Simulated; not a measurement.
# Al4Te2O2, revPBE0: a self-consistent calculation at fixed positions

Program: an electronic-structure code (development build), plane waves with its own PAW datasets. The cell is a known structure type with other elements put in, at an estimated volume. It was generated, and needn't be a real material.

## Input

Lengths are in Å, energies in eV and positions fractional. Keys for the starting density, mixing and convergence are left out.

```yaml
crystal:
  lattice:
    - [4.201314, 0.0, 0.0]
    - [0.0, 4.201314, 0.0]
    - [0.0, 0.0, 8.299366]
  atoms:
    - { symbol: Al, position: [0.75, 0.75, 0.16449] }
    - { symbol: Al, position: [0.25, 0.25, 0.83551] }
    - { symbol: Al, position: [0.25, 0.75, 0.5] }
    - { symbol: Al, position: [0.75, 0.25, 0.5] }
    - { symbol: Te, position: [0.25, 0.25, 0.20113] }
    - { symbol: Te, position: [0.75, 0.75, 0.79887] }
    - { symbol: O, position: [0.75, 0.75, 0.411] }
    - { symbol: O, position: [0.25, 0.25, 0.589] }
kpoints:
  mp_grid: { grid: [3, 3, 1], shift: [0, 0, 0] }
magnetization:
  spin_polarized: false
scf:
  occupations: { method: cold, width: 0.0192 }
hamiltonian:
  pseudopotentials: { kind: paw }
  xc: revpbe0
basis:
  ecutwfc: 420
```

## Result

The hybrid ran on the mesh above. Its free energy and density were then corrected to a 4×4×2 mesh, by adding the change that a revPBE run showed between the two meshes.

- Free energy: -17271.1082 eV per cell, -2158.8885 eV per atom (its zero depends on the PAW datasets)
- Valence electrons: 56
- k-points at the start of the run: 3
- Spin: not polarised

Electrons near each atom are the smooth valence density's integral over a sphere (radii in Å: Al 1.40, Te 1.40, O 0.95). The spheres may overlap, only waves up to 11 Å⁻¹ are summed, and the values aren't ionic charges.

| Atom | Electrons |
|---|---|
| Al 1 | 1.91 |
| Al 2 | 1.91 |
| Al 3 | 1.92 |
| Al 4 | 1.92 |
| Te 5 | 14.13 |
| Te 6 | 14.13 |
| O 7 | 5.66 |
| O 8 | 5.66 |

Long-wave Fourier components of the smooth valence density, as its integral over the cell times exp(-iG·r), in electrons:

| h k l | d, Å | Re | Im |
|---|---|---|---|
| 0 0 1 | 8.299 | -3.14 | 0.00 |
| 0 0 2 | 4.150 | -13.6 | 0.00 |
| 0 1 1 | 3.748 | -14.3 | 0.00 |
| 0 1 -1 | 3.748 | 14.3 | 0.00 |
| 1 0 1 | 3.748 | -14.3 | 0.00 |
| 1 0 -1 | 3.748 | 14.3 | 0.00 |
| 1 1 0 | 2.971 | -27.5 | 0.00 |
| 1 -1 0 | 2.971 | 27.5 | 0.00 |
| 0 1 2 | 2.952 | -17.8 | 0.00 |
| 0 1 -2 | 2.952 | 17.8 | 0.00 |
| 1 0 2 | 2.952 | -17.8 | 0.00 |
| 1 0 -2 | 2.952 | 17.8 | 0.00 |
| 1 1 1 | 2.797 | 1.04 | 0.00 |
| 1 1 -1 | 2.797 | 1.04 | 0.00 |

This state isn't known to be the ground state.
